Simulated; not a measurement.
# Rh2Cu4Se8Rb2, a composed functional: a self-consistent calculation at fixed positions

Program: an electronic-structure code (development build), plane waves with its own PAW datasets. The cell is a known structure type with other elements put in, at an estimated volume. It was generated, and needn't be a real material.

## Input

Lengths are in Å, energies in eV and positions fractional. Keys for the starting density, mixing and convergence are left out.

```yaml
crystal:
  lattice:
    - [-7.728303, 0.0, 0.0]
    - [0.0, 0.0, 5.666934]
    - [0.0, 9.520093, 2.833467]
  atoms:
    - { symbol: Rh, position: [0.75, 0.49472, 0.21776] }
    - { symbol: Rh, position: [0.25, 0.71248, 0.78224] }
    - { symbol: Cu, position: [0.0, 0.6253, 0.0] }
    - { symbol: Cu, position: [0.5, 0.6253, 0.0] }
    - { symbol: Cu, position: [0.75, 0.99717, 0.21146] }
    - { symbol: Cu, position: [0.25, 0.20863, 0.78854] }
    - { symbol: Se, position: [0.75, 0.1628, 0.408] }
    - { symbol: Se, position: [0.25, 0.5708, 0.592] }
    - { symbol: Se, position: [0.9924, 0.72653, 0.21834] }
    - { symbol: Se, position: [0.0076, 0.94487, 0.78166] }
    - { symbol: Se, position: [0.5076, 0.72653, 0.21834] }
    - { symbol: Se, position: [0.4924, 0.94487, 0.78166] }
    - { symbol: Se, position: [0.75, 0.3633, 0.0152] }
    - { symbol: Se, position: [0.25, 0.3785, 0.9848] }
    - { symbol: Rb, position: [0.25, 0.17276, 0.36448] }
    - { symbol: Rb, position: [0.75, 0.53724, 0.63552] }
kpoints:
  mp_grid: { grid: [3, 4, 2], shift: [0.0, 0.5, 0.0] }
magnetization:
  spin_polarized: false
scf:
  occupations: { method: gaussian, width: 0.1906 }
  lower_state_search: "off"
hamiltonian:
  pseudopotentials: { kind: paw }
  xc: { exchange: { rpbe: 0.66, rpw86: 0.34 }, correlation: pbe }
basis:
  ecutwfc: 420
```

## Result

- Free energy: -89847.4335 eV per cell, -5615.4646 eV per atom (its zero depends on the PAW datasets)
- Energy extrapolated to zero smearing: -89847.3445 eV per cell
- Valence electrons: 256
- k-points at the start of the run: 8
- Spin: not polarised

Electrons near each atom are the smooth valence density's integral over a sphere (radii in Å: Rh 1.40, Cu 1.40, Se 1.40, Rb 1.40). The spheres may overlap, only waves up to 11 Å⁻¹ are summed, and the values aren't ionic charges.

| Atom | Electrons |
|---|---|
| Rh 1 | 16.70 |
| Rh 2 | 16.70 |
| Cu 3 | 18.68 |
| Cu 4 | 18.68 |
| Cu 5 | 18.67 |
| Cu 6 | 18.67 |
| Se 7 | 15.15 |
| Se 8 | 15.15 |
| Se 9 | 15.17 |
| Se 10 | 15.17 |
| Se 11 | 15.17 |
| Se 12 | 15.17 |
| Se 13 | 15.19 |
| Se 14 | 15.19 |
| Rb 15 | 7.47 |
| Rb 16 | 7.47 |

Long-wave Fourier components of the smooth valence density, as its integral over the cell times exp(-iG·r), in electrons:

| h k l | d, Å | Re | Im |
|---|---|---|---|
| 0 0 1 | 9.520 | 58.3 | 0.00 |
| 1 0 1 | 6.000 | 73.9 | 0.00 |
| 1 0 -1 | 6.000 | -73.9 | 0.00 |
| 0 1 0 | 5.431 | -26.3 | 28.4 |
| 0 1 1 | 5.431 | -26.3 | 28.4 |
| 0 0 2 | 4.760 | -35.5 | 0.00 |
| 1 1 0 | 4.444 | 7.59 | 11.8 |
| 1 1 1 | 4.444 | -7.59 | -11.8 |
| 1 -1 0 | 4.444 | -7.59 | 11.8 |
| 1 -1 -1 | 4.444 | 7.59 | -11.8 |
| 0 1 2 | 4.227 | -34.0 | 7.94 |
| 0 1 -1 | 4.227 | -34.0 | 7.94 |
| 1 0 2 | 4.053 | 18.8 | 0.00 |
| 1 0 -2 | 4.053 | -18.8 | 0.00 |

This state isn't known to be the ground state.
